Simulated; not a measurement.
# S8Ge2Hg2Cu4, PBE: a self-consistent calculation at fixed positions

Program: an electronic-structure code (development build), plane waves with its own PAW datasets. The cell is strained, with displaced atoms. It was generated, and needn't be a real material.

## Input

Lengths are in Å, energies in eV and positions fractional. Keys for the starting density, mixing and convergence are left out.

```yaml
crystal:
  lattice:
    - [-2.734841, 8.199377, 5.264547]
    - [5.421555, -0.023539, 0.011707]
    - [2.687762, 2.69737, -5.233218]
  atoms:
    - { symbol: S, position: [0.202755, 0.389377, 0.956008] }
    - { symbol: S, position: [0.701582, 0.385479, 0.440926] }
    - { symbol: S, position: [0.292163, 0.170918, 0.538259] }
    - { symbol: S, position: [0.808557, 0.155517, 0.045589] }
    - { symbol: S, position: [0.408465, 0.887622, 0.173627] }
    - { symbol: S, position: [0.928956, 0.866842, 0.666591] }
    - { symbol: S, position: [0.040203, 0.560345, 0.347138] }
    - { symbol: S, position: [0.569681, 0.596325, 0.805329] }
    - { symbol: Ge, position: [0.259492, 0.497082, 0.231028] }
    - { symbol: Ge, position: [0.774859, 0.522302, 0.765661] }
    - { symbol: Hg, position: [0.991242, 0.974637, 0.028175] }
    - { symbol: Hg, position: [0.495708, 0.040905, 0.485394] }
    - { symbol: Cu, position: [0.401572, 0.295594, 0.885206] }
    - { symbol: Cu, position: [0.869864, 0.287953, 0.37272] }
    - { symbol: Cu, position: [0.112245, 0.780165, 0.594592] }
    - { symbol: Cu, position: [0.629301, 0.770058, 0.120165] }
kpoints:
  mp_grid: { grid: [2, 4, 3], shift: [0.5, 0.5, 0.5] }
magnetization:
  spin_polarized: false
scf:
  occupations: { method: fermi_dirac }
  lower_state_search: "off"
hamiltonian:
  pseudopotentials: { kind: paw }
  xc: pbe
basis:
  ecutwfc: 420
```

## Result

- Free energy: -69935.0757 eV per cell, -4370.9422 eV per atom (its zero depends on the PAW datasets)
- Energy extrapolated to zero smearing: -69935.0745 eV per cell
- Valence electrons: 192
- k-points at the start of the run: 12
- Spin: not polarised

Electrons near each atom are the smooth valence density's integral over a sphere (radii in Å: S 1.32, Ge 1.40, Hg 1.40, Cu 1.40). The spheres may overlap, only waves up to 11 Å⁻¹ are summed, and the values aren't ionic charges.

| Atom | Electrons |
|---|---|
| S 1 | 5.57 |
| S 2 | 5.59 |
| S 3 | 5.57 |
| S 4 | 5.61 |
| S 5 | 5.55 |
| S 6 | 5.67 |
| S 7 | 5.77 |
| S 8 | 5.64 |
| Ge 9 | 13.64 |
| Ge 10 | 13.55 |
| Hg 11 | 18.71 |
| Hg 12 | 18.77 |
| Cu 13 | 19.00 |
| Cu 14 | 19.34 |
| Cu 15 | 18.70 |
| Cu 16 | 18.44 |

Long-wave Fourier components of the smooth valence density, as its integral over the cell times exp(-iG·r), in electrons:

| h k l | d, Å | Re | Im |
|---|---|---|---|
| 1 0 0 | 9.694 | 1.38 | 4.73 |
| 0 0 1 | 5.872 | 0.42 | -8.02 |
| 1 0 -1 | 5.247 | -12.5 | 4.09 |
| 2 0 0 | 4.847 | 13.0 | 8.94 |
| 0 1 0 | 4.825 | 1.60 | -2.30 |
| 1 0 1 | 4.824 | -2.24 | 0.90 |
| 1 -1 -1 | 4.808 | 11.9 | 4.53 |
| 1 -1 0 | 4.746 | 2.49 | -10.3 |
| 0 1 1 | 4.707 | -5.21 | -0.14 |
| 2 -1 -1 | 3.995 | 2.84 | 5.06 |
| 1 1 0 | 3.991 | -0.67 | 8.49 |
| 2 0 -1 | 3.925 | -1.20 | 0.43 |
| 2 -1 0 | 3.860 | -11.8 | -10.6 |
| 1 1 1 | 3.826 | -11.4 | 8.61 |

This state isn't known to be the ground state.
